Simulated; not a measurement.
# Ti2O4, a composed functional: a self-consistent calculation at fixed positions

Program: an electronic-structure code (development build), plane waves with its own PAW datasets. The cell matches entry 1530151 of the Crystallography Open Database, at 1.000 times its volume per atom.

## Input

Lengths are in Å, energies in eV and positions fractional. Keys for the starting density, mixing and convergence are left out.

```yaml
crystal:
  lattice:
    - [-1.89, 1.89, 4.755]
    - [1.89, -1.89, 4.755]
    - [1.89, 1.89, -4.755]
  atoms:
    - { symbol: Ti, position: [0.0, 0.0, 0.0], spin: 1.0 }
    - { symbol: Ti, position: [0.75, 0.25, 0.5], spin: 1.0 }
    - { symbol: O, position: [0.1775, 0.1775, 0.0], spin: 0.0 }
    - { symbol: O, position: [0.9275, 0.4275, 0.5], spin: 0.0 }
    - { symbol: O, position: [0.5725, 0.0725, 0.5], spin: 0.0 }
    - { symbol: O, position: [0.8225, 0.8225, 0.0], spin: 0.0 }
kpoints:
  mp_grid: { grid: [3, 3, 4], shift: [0, 0, 0] }
magnetization:
  spin_polarized: true
scf:
  occupations: { method: gaussian, width: 0.1034 }
hamiltonian:
  pseudopotentials: { kind: paw }
  xc:
    exchange: pbe
    correlation: pbe
    exx: { coeff: 0.457, omega: 0.307 }
basis:
  ecutwfc: 420
```

## Result

The hybrid ran on the mesh above. Its free energy and density were then corrected to a 5×5×7 mesh, by adding the change that a PBE run showed between the two meshes.

- Free energy: -7270.9693 eV per cell, -1211.8282 eV per atom (its zero depends on the PAW datasets)
- Valence electrons: 48
- k-points at the start of the run: 14
- Spin: collinear, with every site's spin moment under 0.01 μB

Electrons near each atom are the smooth valence density's integral over a sphere (radii in Å: Ti 1.40, O 0.95). The spheres may overlap, only waves up to 11 Å⁻¹ are summed, and the values aren't ionic charges.

| Atom | Electrons |
|---|---|
| Ti 1 | 12.92 |
| Ti 2 | 12.92 |
| O 3 | 6.00 |
| O 4 | 6.00 |
| O 5 | 6.00 |
| O 6 | 6.00 |

Long-wave Fourier components of the smooth valence density, as its integral over the cell times exp(-iG·r), in electrons:

| h k l | d, Å | Re | Im |
|---|---|---|---|
| 1 0 -1 | 3.513 | 12.3 | -12.3 |
| 0 1 0 | 3.513 | 12.3 | -12.3 |
| 0 1 -1 | 3.513 | 12.3 | 12.3 |
| 1 0 0 | 3.513 | 12.3 | 12.3 |
| 2 1 -2 | 2.429 | -1.80 | -1.80 |
| 1 2 -2 | 2.429 | -1.80 | 1.80 |
| 1 2 -1 | 2.429 | -1.80 | -1.80 |
| 2 1 -1 | 2.429 | -1.80 | 1.80 |
| 2 2 -2 | 2.377 | 7.53 | 0.00 |
| 2 0 -1 | 2.330 | 2.21 | 0.00 |
| 0 2 -1 | 2.330 | 2.21 | 0.00 |
| 1 1 0 | 2.330 | 2.21 | 0.00 |
| 1 1 -2 | 2.330 | 2.21 | 0.00 |
| 1 -1 1 | 1.890 | 20.5 | 0.00 |

This state isn't known to be the ground state.
